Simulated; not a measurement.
# Fe2Mg4Cs4, r2SCAN with spin-orbit coupling: a self-consistent calculation at fixed positions

Program: an electronic-structure code (development build), plane waves with its own PAW datasets. The cell is a known structure type with other elements put in, at an estimated volume. It was generated, and needn't be a real material.

## Input

Lengths are in Å, energies in eV and positions fractional. Keys for the starting density, mixing and convergence are left out.

```yaml
crystal:
  lattice:
    - [0.0, 0.0, 6.300669]
    - [7.153767, 0.0, 0.0]
    - [3.576883, 6.750784, -3.150334]
  atoms:
    - { symbol: Fe, position: [0.25, 0.0, 0.0] }
    - { symbol: Fe, position: [0.75, 0.0, 0.0] }
    - { symbol: Mg, position: [0.90209, 0.27841, 0.80418] }
    - { symbol: Mg, position: [0.09791, 0.72159, 0.19582] }
    - { symbol: Mg, position: [0.59791, 0.08259, 0.19582] }
    - { symbol: Mg, position: [0.40209, 0.91741, 0.80418] }
    - { symbol: Cs, position: [0.14886, 0.19093, 0.29772] }
    - { symbol: Cs, position: [0.85114, 0.80907, 0.70228] }
    - { symbol: Cs, position: [0.35114, 0.48865, 0.70228] }
    - { symbol: Cs, position: [0.64886, 0.51135, 0.29772] }
kpoints:
  mp_grid: { grid: [3, 3, 3], shift: [0.0, 0.0, 0.5] }
magnetization:
  noncollinear: true
  spin_orbit: true
scf:
  occupations: { method: fermi_dirac }
hamiltonian:
  pseudopotentials: { kind: paw_fr }
  xc: r2scan
basis:
  ecutwfc: 500
```

## Result

- Free energy: -39355.2123 eV per cell, -3935.5212 eV per atom (its zero depends on the PAW datasets)
- Energy extrapolated to zero smearing: -39355.0132 eV per cell
- Valence electrons: 108
- k-points at the start of the run: 27 (the crystal's symmetry wasn't imposed)
- Spin: spinor wavefunctions, with every site's spin moment under 0.01 μB

Electrons near each atom are the smooth valence density's integral over a sphere (radii in Å: Fe 1.40, Mg 1.40, Cs 1.40). The spheres may overlap, only waves up to 11 Å⁻¹ are summed, and the values aren't ionic charges.

| Atom | Electrons |
|---|---|
| Fe 1 | 15.57 |
| Fe 2 | 15.57 |
| Mg 3 | 9.12 |
| Mg 4 | 9.12 |
| Mg 5 | 9.12 |
| Mg 6 | 9.12 |
| Cs 7 | 6.72 |
| Cs 8 | 6.72 |
| Cs 9 | 6.72 |
| Cs 10 | 6.72 |

Long-wave Fourier components of the smooth valence density, as its integral over the cell times exp(-iG·r), in electrons:

| h k l | d, Å | Re | Im |
|---|---|---|---|
| 0 0 1 | 6.751 | 34.1 | 0.00 |
| 0 1 0 | 6.321 | 33.8 | 0.00 |
| 0 1 1 | 6.321 | 33.8 | 0.00 |
| 1 -1 0 | 3.873 | -12.4 | 0.00 |
| 1 1 1 | 3.873 | 12.4 | 0.00 |
| 1 1 -1 | 3.873 | -12.4 | 0.00 |
| 1 -1 -2 | 3.873 | 12.4 | 0.00 |
| 0 1 -1 | 3.809 | 31.0 | 0.00 |
| 0 1 2 | 3.809 | 31.0 | 0.00 |
| 0 2 1 | 3.577 | -1.18 | 0.00 |
| 0 0 2 | 3.375 | -10.9 | 0.00 |
| 0 2 0 | 3.161 | 18.8 | 0.00 |
| 0 2 2 | 3.161 | 18.8 | 0.00 |
| 2 0 -1 | 3.150 | 18.2 | 0.00 |

A later search on this cell and these settings reached a state 197 meV per atom lower, so the state above isn't the ground state.
